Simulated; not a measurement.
# PrN, a composed functional: a self-consistent calculation at fixed positions

Program: an electronic-structure code (development build), plane waves with its own PAW datasets. The cell is a known structure type with other elements put in, at an estimated volume. It was generated, and needn't be a real material.

## Input

Lengths are in Å, energies in eV and positions fractional. Keys for the starting density, mixing and convergence are left out.

```yaml
crystal:
  lattice:
    - [0.0, 2.515713, 2.515713]
    - [2.515713, 0.0, 2.515713]
    - [2.515713, 2.515713, 0.0]
  atoms:
    - { symbol: Pr, position: [0.0, 0.0, 0.0], spin: 2.0 }
    - { symbol: "N", position: [0.5, 0.5, 0.5], spin: 0.0 }
kpoints:
  mp_grid: { grid: [6, 6, 6], shift: [0, 0, 0] }
magnetization:
  spin_polarized: true
scf:
  occupations: { method: fermi_dirac }
hamiltonian:
  pseudopotentials: { kind: paw }
  xc: { exchange: pbesol, correlation: pbesol, exx: { coeff: 0.297 } }
basis:
  ecutwfc: 420
```

## Result

- Free energy: -7258.0718 eV per cell, -3629.0359 eV per atom (its zero depends on the PAW datasets)
- Energy extrapolated to zero smearing: -7258.0715 eV per cell
- Valence electrons: 18
- k-points at the start of the run: 16
- Spin: collinear
- Total spin moment of the cell: about 2.0 μB

Electrons near each atom are the smooth valence density's integral over a sphere (radii in Å: Pr 1.40, N 1.02). The spheres may overlap, only waves up to 11 Å⁻¹ are summed, and the values aren't ionic charges. The spin moments are the program's own, from other spheres that don't overlap.

| Atom | Electrons | Spin moment, μB |
|---|---|---|
| Pr 1 | 10.52 | 1.92 |
| N 2 | 4.87 | -0.07 |

Long-wave Fourier components of the smooth valence density, as its integral over the cell times exp(-iG·r), in electrons:

| h k l | d, Å | Re | Im |
|---|---|---|---|
| 0 0 1 | 2.905 | 1.91 | 0.00 |
| 0 1 0 | 2.905 | 1.91 | 0.00 |
| 1 0 0 | 2.905 | 1.91 | 0.00 |
| 1 1 1 | 2.905 | 1.94 | 0.00 |
| 0 1 1 | 2.516 | 7.21 | 0.00 |
| 1 0 1 | 2.516 | 7.21 | 0.00 |
| 1 1 0 | 2.516 | 7.21 | 0.00 |
| 0 1 -1 | 1.779 | 3.09 | 0.00 |
| 1 0 -1 | 1.779 | 3.09 | 0.00 |
| 1 1 2 | 1.779 | 3.12 | 0.00 |
| 1 2 1 | 1.779 | 3.12 | 0.00 |
| 1 -1 0 | 1.779 | 3.09 | 0.00 |
| 2 1 1 | 1.779 | 3.12 | 0.00 |
| 0 1 2 | 1.517 | -0.41 | 0.00 |

A later search on this cell and these settings reached a lower state, so the state above isn't the ground state. An open f shell has many self-consistent states, and a run often ends in a higher one.
